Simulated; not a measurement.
# Bi4Pr2Au2, PBE: a self-consistent calculation at fixed positions

Program: an electronic-structure code (development build), plane waves with its own PAW datasets. The cell is disordered. It was generated, and needn't be a real material.

## Input

Lengths are in Å, energies in eV and positions fractional. Keys for the starting density, mixing and convergence are left out.

```yaml
crystal:
  lattice:
    - [5.785479, -1.852399, 0.636841]
    - [-0.06899, 6.09671, -3.87924]
    - [-0.463184, 0.776968, 6.404695]
  atoms:
    - { symbol: Bi, position: [0.388504, 0.630555, 0.163342] }
    - { symbol: Bi, position: [0.583781, 0.907343, 0.668336] }
    - { symbol: Pr, position: [0.817478, 0.452864, 0.95713] }
    - { symbol: Pr, position: [0.16109, 0.111767, 0.655087] }
    - { symbol: Bi, position: [0.5941, 0.281667, 0.392536] }
    - { symbol: Bi, position: [0.240005, 0.900331, 0.997277] }
    - { symbol: Au, position: [0.820543, 0.961302, 0.180218] }
    - { symbol: Au, position: [0.121557, 0.406294, 0.406864] }
kpoints:
  mp_grid: { grid: [3, 3, 3], shift: [0.5, 0.0, 0.0] }
magnetization:
  spin_polarized: false
scf:
  occupations: { method: fermi_dirac }
  lower_state_search: "off"
hamiltonian:
  pseudopotentials: { kind: paw }
  xc: pbe
basis:
  ecutwfc: 420
```

## Result

- Free energy: -89753.9334 eV per cell, -11219.2417 eV per atom (its zero depends on the PAW datasets)
- Energy extrapolated to zero smearing: -89753.3821 eV per cell
- Valence electrons: 124
- k-points at the start of the run: 14
- Spin: not polarised

Electrons near each atom are the smooth valence density's integral over a sphere (radii in Å: Bi 1.40, Pr 1.40, Au 1.40). The spheres may overlap, only waves up to 11 Å⁻¹ are summed, and the values aren't ionic charges.

| Atom | Electrons |
|---|---|
| Bi 1 | 12.94 |
| Bi 2 | 12.91 |
| Pr 3 | 10.40 |
| Pr 4 | 10.40 |
| Bi 5 | 12.86 |
| Bi 6 | 12.93 |
| Au 7 | 17.84 |
| Au 8 | 17.77 |

Long-wave Fourier components of the smooth valence density, as its integral over the cell times exp(-iG·r), in electrons:

| h k l | d, Å | Re | Im |
|---|---|---|---|
| 0 1 0 | 6.099 | 9.93 | -3.78 |
| 0 0 1 | 5.764 | 0.21 | -20.5 |
| 1 0 0 | 5.708 | -1.13 | -3.00 |
| 0 1 -1 | 5.665 | 8.60 | 13.4 |
| 1 -1 0 | 5.189 | -6.00 | 19.7 |
| 1 0 -1 | 4.431 | -1.07 | 6.76 |
| 1 -1 1 | 4.416 | 14.2 | -16.4 |
| 1 0 1 | 3.762 | 5.46 | 0.71 |
| 1 1 -1 | 3.716 | -2.46 | 4.65 |
| 1 1 0 | 3.580 | 0.04 | -0.41 |
| 0 1 1 | 3.475 | 5.89 | 31.6 |
| 1 -1 -1 | 3.467 | -16.6 | -6.79 |
| 1 -2 1 | 3.417 | -19.0 | -4.81 |
| 0 2 -1 | 3.410 | 8.73 | -1.14 |

This state isn't known to be the ground state.
